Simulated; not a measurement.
# S4Nb2Na2, r2SCAN with spin-orbit coupling: a self-consistent calculation at fixed positions

Program: an electronic-structure code (development build), plane waves with its own PAW datasets. The cell is strained, with displaced atoms. It was generated, and needn't be a real material.

## Input

Lengths are in Å, energies in eV and positions fractional. Keys for the starting density, mixing and convergence are left out.

```yaml
crystal:
  lattice:
    - [1.618535, 2.828028, -0.003231]
    - [-1.651875, 2.847278, -0.004627]
    - [0.00602, -0.019571, 14.32058]
  atoms:
    - { symbol: S, position: [0.341476, 0.324117, 0.13989] }
    - { symbol: S, position: [0.65084, 0.660335, 0.64058] }
    - { symbol: S, position: [0.326193, 0.339319, 0.353189] }
    - { symbol: S, position: [0.635446, 0.6917, 0.860721] }
    - { symbol: Nb, position: [0.025933, 0.986967, 0.248745], spin: 1, spin_axis: [0.00042, -0.00137, 1.0] }
    - { symbol: Nb, position: [0.011174, 0.009683, 0.747738], spin: 1, spin_axis: [0.00042, -0.00137, 1.0] }
    - { symbol: Na, position: [0.011083, 0.988029, 0.001636] }
    - { symbol: Na, position: [0.016208, 0.98584, 0.498079] }
kpoints:
  mp_grid: { grid: [6, 6, 2], shift: [0.0, 0.0, 0.0] }
magnetization:
  noncollinear: true
  spin_orbit: true
scf:
  occupations: { method: fermi_dirac, width: 0.0268 }
hamiltonian:
  pseudopotentials: { kind: paw_fr }
  xc: r2scan
basis:
  ecutwfc: 500
```

## Result

- Free energy: -15726.4450 eV per cell, -1965.8056 eV per atom (its zero depends on the PAW datasets)
- Energy extrapolated to zero smearing: -15726.4450 eV per cell
- Valence electrons: 68
- k-points at the start of the run: 72
- Spin: spinor wavefunctions, with every site's spin moment under 0.01 μB

Electrons near each atom are the smooth valence density's integral over a sphere (radii in Å: S 1.32, Nb 1.40, Na 1.40). The spheres may overlap, only waves up to 11 Å⁻¹ are summed, and the values aren't ionic charges.

| Atom | Electrons |
|---|---|
| S 1 | 5.65 |
| S 2 | 5.67 |
| S 3 | 5.70 |
| S 4 | 5.60 |
| Nb 5 | 11.68 |
| Nb 6 | 11.59 |
| Na 7 | 8.42 |
| Na 8 | 8.38 |

Long-wave Fourier components of the smooth valence density, as the integral over the cell of the density times exp(-iG·r), in electrons:

| h k l | d, Å | Re | Im |
|---|---|---|---|
| 0 0 1 | 14.320 | 0.16 | -0.35 |
| 0 0 2 | 7.160 | -10.5 | -0.56 |
| 0 0 3 | 4.774 | 0.49 | 0.01 |
| 0 0 4 | 3.580 | 17.6 | 0.33 |
| 0 0 5 | 2.864 | -0.82 | -0.63 |
| 0 1 0 | 2.848 | 21.2 | 1.29 |
| 1 1 0 | 2.837 | 21.2 | -1.58 |
| 1 0 0 | 2.819 | 20.1 | -2.98 |
| 0 1 -1 | 2.794 | 5.77 | -0.12 |
| 0 1 1 | 2.792 | -5.13 | -0.03 |
| 1 1 -1 | 2.785 | -6.87 | 0.08 |
| 1 1 1 | 2.782 | 6.42 | 0.41 |
| 1 0 -1 | 2.766 | 6.09 | 0.64 |
| 1 0 1 | 2.766 | -6.70 | -0.38 |

This state isn't known to be the ground state.
